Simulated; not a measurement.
# B4Fe4Ho2, PBE: a self-consistent calculation at fixed positions

Program: an electronic-structure code (development build), plane waves with its own PAW datasets. The cell matches entry 1510689 of the Crystallography Open Database, at 1.018 times its volume per atom.

## Input

Lengths are in Å, energies in eV and positions fractional. Keys for the starting density, mixing and convergence are left out.

```yaml
crystal:
  lattice:
    - [0.0, 0.0, 9.47972713]
    - [3.54747985, 0.0, 0.0]
    - [0.0, 3.54747985, 0.0]
  atoms:
    - { symbol: B, position: [0.375, 0.0, 0.0] }
    - { symbol: B, position: [0.875, 0.5, 0.5] }
    - { symbol: B, position: [0.125, 0.5, 0.5] }
    - { symbol: B, position: [0.625, 0.0, 0.0] }
    - { symbol: Fe, position: [0.25, 0.0, 0.5] }
    - { symbol: Fe, position: [0.75, 0.5, 0.0] }
    - { symbol: Fe, position: [0.25, 0.5, 0.0] }
    - { symbol: Fe, position: [0.75, 0.0, 0.5] }
    - { symbol: Ho, position: [0.0, 0.0, 0.0] }
    - { symbol: Ho, position: [0.5, 0.5, 0.5] }
kpoints:
  mp_grid: { grid: [2, 5, 5], shift: [0.0, 0.5, 0.5] }
magnetization:
  spin_polarized: true
scf:
  occupations: { method: fermi_dirac }
hamiltonian:
  pseudopotentials: { kind: paw }
  xc: pbe
basis:
  ecutwfc: 420
```

## Result

- Free energy: -41187.8897 eV per cell, -4118.7890 eV per atom (its zero depends on the PAW datasets)
- Energy extrapolated to zero smearing: -41187.7162 eV per cell
- Valence electrons: 118
- k-points at the start of the run: 26 (the crystal's symmetry wasn't imposed)
- Spin: collinear
- Total spin moment of the cell: about 12.2 μB

Electrons near each atom are the smooth valence density's integral over a sphere (radii in Å: B 1.15, Fe 1.40, Ho 1.40). The spheres may overlap, only waves up to 11 Å⁻¹ are summed, and the values aren't ionic charges. The spin moments are the program's own, from other spheres that don't overlap.

| Atom | Electrons | Spin moment, μB |
|---|---|---|
| B 1 | 2.88 | -0.09 |
| B 2 | 2.88 | -0.09 |
| B 3 | 2.88 | -0.09 |
| B 4 | 2.88 | -0.09 |
| Fe 5 | 16.28 | 1.26 |
| Fe 6 | 16.28 | 1.26 |
| Fe 7 | 16.28 | 1.26 |
| Fe 8 | 16.28 | 1.26 |
| Ho 9 | 18.98 | 3.72 |
| Ho 10 | 18.98 | 3.72 |

Long-wave Fourier components of the smooth valence density, as its integral over the cell times exp(-iG·r), in electrons:

| h k l | d, Å | Re | Im |
|---|---|---|---|
| 2 0 0 | 4.740 | -21.1 | 0.00 |
| 1 0 1 | 3.322 | 24.3 | 0.00 |
| 1 0 -1 | 3.322 | 24.3 | 0.00 |
| 1 1 0 | 3.322 | 24.3 | 0.00 |
| 1 -1 0 | 3.322 | 24.3 | 0.00 |
| 0 1 1 | 2.508 | -13.3 | 0.00 |
| 0 1 -1 | 2.508 | -13.3 | 0.00 |
| 4 0 0 | 2.370 | 57.4 | 0.00 |
| 3 0 1 | 2.360 | 24.6 | 0.00 |
| 3 0 -1 | 2.360 | 24.6 | 0.00 |
| 3 1 0 | 2.360 | 24.6 | 0.00 |
| 3 -1 0 | 2.360 | 24.6 | 0.00 |
| 2 1 1 | 2.217 | 57.5 | 0.00 |
| 2 1 -1 | 2.217 | 57.5 | 0.00 |

This state isn't known to be the ground state. An open f shell has many self-consistent states, and a run often ends in a higher one.
